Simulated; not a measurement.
# SrC2Cu4, r2SCAN: a self-consistent calculation at fixed positions

Program: an electronic-structure code (development build), plane waves with its own PAW datasets. The cell is a known structure type with other elements put in, at an estimated volume. It was generated, and needn't be a real material.

## Input

Lengths are in Å, energies in eV and positions fractional. Keys for the starting density, mixing and convergence are left out.

```yaml
crystal:
  lattice:
    - [1.958509, 3.392232, 0.0]
    - [-1.958509, 3.392232, 0.0]
    - [0.0, -2.261488, 7.28542]
  atoms:
    - { symbol: Sr, position: [0.0, 0.0, 0.0] }
    - { symbol: C, position: [0.2474, 0.2474, 0.7422] }
    - { symbol: C, position: [0.7526, 0.7526, 0.2578] }
    - { symbol: Cu, position: [0.1434, 0.1434, 0.4302] }
    - { symbol: Cu, position: [0.8566, 0.8566, 0.5698] }
    - { symbol: Cu, position: [0.4385, 0.4385, 0.3155] }
    - { symbol: Cu, position: [0.5615, 0.5615, 0.6845] }
kpoints:
  mp_grid: { grid: [5, 5, 3], shift: [0.0, 0.0, 0.0] }
magnetization:
  spin_polarized: false
scf:
  occupations: { method: fermi_dirac }
  lower_state_search: "off"
hamiltonian:
  pseudopotentials: { kind: paw }
  xc: r2scan
basis:
  ecutwfc: 500
```

## Result

- Free energy: -30578.6666 eV per cell, -4368.3809 eV per atom (its zero depends on the PAW datasets)
- Energy extrapolated to zero smearing: -30578.6239 eV per cell
- Valence electrons: 94
- k-points at the start of the run: 24
- Spin: not polarised

Electrons near each atom are the smooth valence density's integral over a sphere (radii in Å: Sr 1.40, C 1.06, Cu 1.40). The spheres may overlap, only waves up to 11 Å⁻¹ are summed, and the values aren't ionic charges.

| Atom | Electrons |
|---|---|
| Sr 1 | 8.08 |
| C 2 | 3.42 |
| C 3 | 3.42 |
| Cu 4 | 18.75 |
| Cu 5 | 18.75 |
| Cu 6 | 18.71 |
| Cu 7 | 18.71 |

Long-wave Fourier components of the smooth valence density, as its integral over the cell times exp(-iG·r), in electrons:

| h k l | d, Å | Re | Im |
|---|---|---|---|
| 0 0 1 | 7.285 | -39.0 | 0.00 |
| 0 0 2 | 3.643 | -1.20 | 0.00 |
| 0 1 0 | 3.352 | -4.00 | 0.00 |
| 1 0 0 | 3.352 | -4.00 | 0.00 |
| 1 1 -1 | 3.352 | -4.00 | 0.00 |
| 0 1 -1 | 3.240 | 14.6 | 0.00 |
| 1 0 -1 | 3.240 | 14.6 | 0.00 |
| 1 1 0 | 3.240 | 14.6 | 0.00 |
| 0 1 1 | 2.882 | -16.0 | 0.00 |
| 1 0 1 | 2.882 | -16.0 | 0.00 |
| 1 1 -2 | 2.882 | -16.0 | 0.00 |
| 0 1 -2 | 2.680 | 8.27 | 0.00 |
| 1 0 -2 | 2.680 | 8.27 | 0.00 |
| 1 1 1 | 2.680 | 8.27 | 0.00 |

This state isn't known to be the ground state.
